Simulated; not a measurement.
# Cd8As12Br4, a composed functional: a self-consistent calculation at fixed positions

Program: an electronic-structure code (development build), plane waves with its own PAW datasets. The cell is a slab in vacuum. It was generated, and needn't be a real material.

## Input

Lengths are in Å, energies in eV and positions fractional. Keys for the starting density, mixing and convergence are left out.

```yaml
crystal:
  lattice:
    - [6.302568, 0.0, 0.0]
    - [-0.696287, 6.21552, 0.0]
    - [0.0, 0.0, 31.2494048]
  atoms:
    - { symbol: Cd, position: [0.293119, 0.998782, 0.45863556] }
    - { symbol: Cd, position: [0.459264, 0.241059, 0.72799482] }
    - { symbol: Cd, position: [0.887182, 0.238241, 0.34171918] }
    - { symbol: Cd, position: [0.063658, 0.442724, 0.60252319] }
    - { symbol: Cd, position: [0.773247, 0.52353, 0.44891038] }
    - { symbol: Cd, position: [0.965987, 0.750409, 0.69642418] }
    - { symbol: Cd, position: [0.40972, 0.669054, 0.32336678] }
    - { symbol: Cd, position: [0.587492, 0.913412, 0.57417866] }
    - { symbol: As, position: [0.266421, 0.20737, 0.38941281] }
    - { symbol: As, position: [0.493135, 0.363717, 0.64331019] }
    - { symbol: As, position: [0.085548, 0.186963, 0.27200518] }
    - { symbol: As, position: [0.266098, 0.408221, 0.51918591] }
    - { symbol: As, position: [0.176141, 0.642746, 0.46089007] }
    - { symbol: As, position: [0.363203, 0.810531, 0.71958017] }
    - { symbol: As, position: [0.52566, 0.083961, 0.33605111] }
    - { symbol: As, position: [0.7047, 0.308188, 0.59005896] }
    - { symbol: As, position: [0.409086, 0.372799, 0.29188652] }
    - { symbol: As, position: [0.627007, 0.56022, 0.52737294] }
    - { symbol: As, position: [0.442113, 0.556129, 0.40956027] }
    - { symbol: As, position: [0.594619, 0.744784, 0.6549225] }
    - { symbol: Br, position: [0.78301, 0.027239, 0.46731801] }
    - { symbol: Br, position: [0.918456, 0.274352, 0.7003725] }
    - { symbol: Br, position: [0.956207, 0.687194, 0.33561845] }
    - { symbol: Br, position: [0.090897, 0.894206, 0.58653493] }
kpoints:
  mp_grid: { grid: [3, 3, 1], shift: [0.5, 0.5, 0.0] }
magnetization:
  spin_polarized: false
scf:
  occupations: { method: fermi_dirac }
  lower_state_search: "off"
hamiltonian:
  pseudopotentials: { kind: paw }
  xc: { exchange: r2scan, correlation: pbe }
efield:
  axis: 3
  dipole_correction: true
basis:
  ecutwfc: 500
```

## Result

- Free energy: -135680.8151 eV per cell, -5653.3673 eV per atom (its zero depends on the PAW datasets)
- Energy extrapolated to zero smearing: -135680.6682 eV per cell
- Valence electrons: 368
- k-points at the start of the run: 5
- Spin: not polarised

Electrons near each atom are the smooth valence density's integral over a sphere (radii in Å: Cd 1.40, As 1.40, Br 1.40). The spheres may overlap, only waves up to 11 Å⁻¹ are summed, and the values aren't ionic charges.

| Atom | Electrons |
|---|---|
| Cd 1 | 18.86 |
| Cd 2 | 18.52 |
| Cd 3 | 18.83 |
| Cd 4 | 18.69 |
| Cd 5 | 18.78 |
| Cd 6 | 18.63 |
| Cd 7 | 19.04 |
| Cd 8 | 18.68 |
| As 9 | 14.14 |
| As 10 | 14.28 |
| As 11 | 13.96 |
| As 12 | 14.06 |
| As 13 | 14.38 |
| As 14 | 13.95 |
| As 15 | 14.21 |
| As 16 | 14.46 |
| As 17 | 14.59 |
| As 18 | 14.11 |
| As 19 | 14.23 |
| As 20 | 14.07 |
| Br 21 | 6.07 |
| Br 22 | 6.08 |
| Br 23 | 6.09 |
| Br 24 | 6.08 |

Long-wave Fourier components of the smooth valence density, as the integral over the cell of the density times exp(-iG·r), in electrons:

| h k l | d, Å | Re | Im |
|---|---|---|---|
| 0 0 1 | 31.249 | -234 | 4.14 |
| 0 0 2 | 15.625 | -3.47 | 5.33 |
| 0 0 3 | 10.416 | 87.0 | -11.2 |
| 0 0 4 | 7.812 | -6.33 | -1.92 |
| 1 0 0 | 6.263 | -54.4 | -25.3 |
| 0 0 5 | 6.250 | -50.8 | 9.62 |
| 0 1 0 | 6.215 | -43.2 | -20.0 |
| 1 0 1 | 6.141 | 8.77 | 0.56 |
| 1 0 -1 | 6.141 | 56.8 | 16.5 |
| 0 1 1 | 6.096 | 6.99 | 3.28 |
| 0 1 -1 | 6.096 | 69.2 | 3.40 |
| 1 0 2 | 5.814 | 37.7 | 8.66 |
| 1 0 -2 | 5.814 | -28.1 | 13.6 |
| 0 1 2 | 5.775 | -3.98 | 26.0 |

This state isn't known to be the ground state.
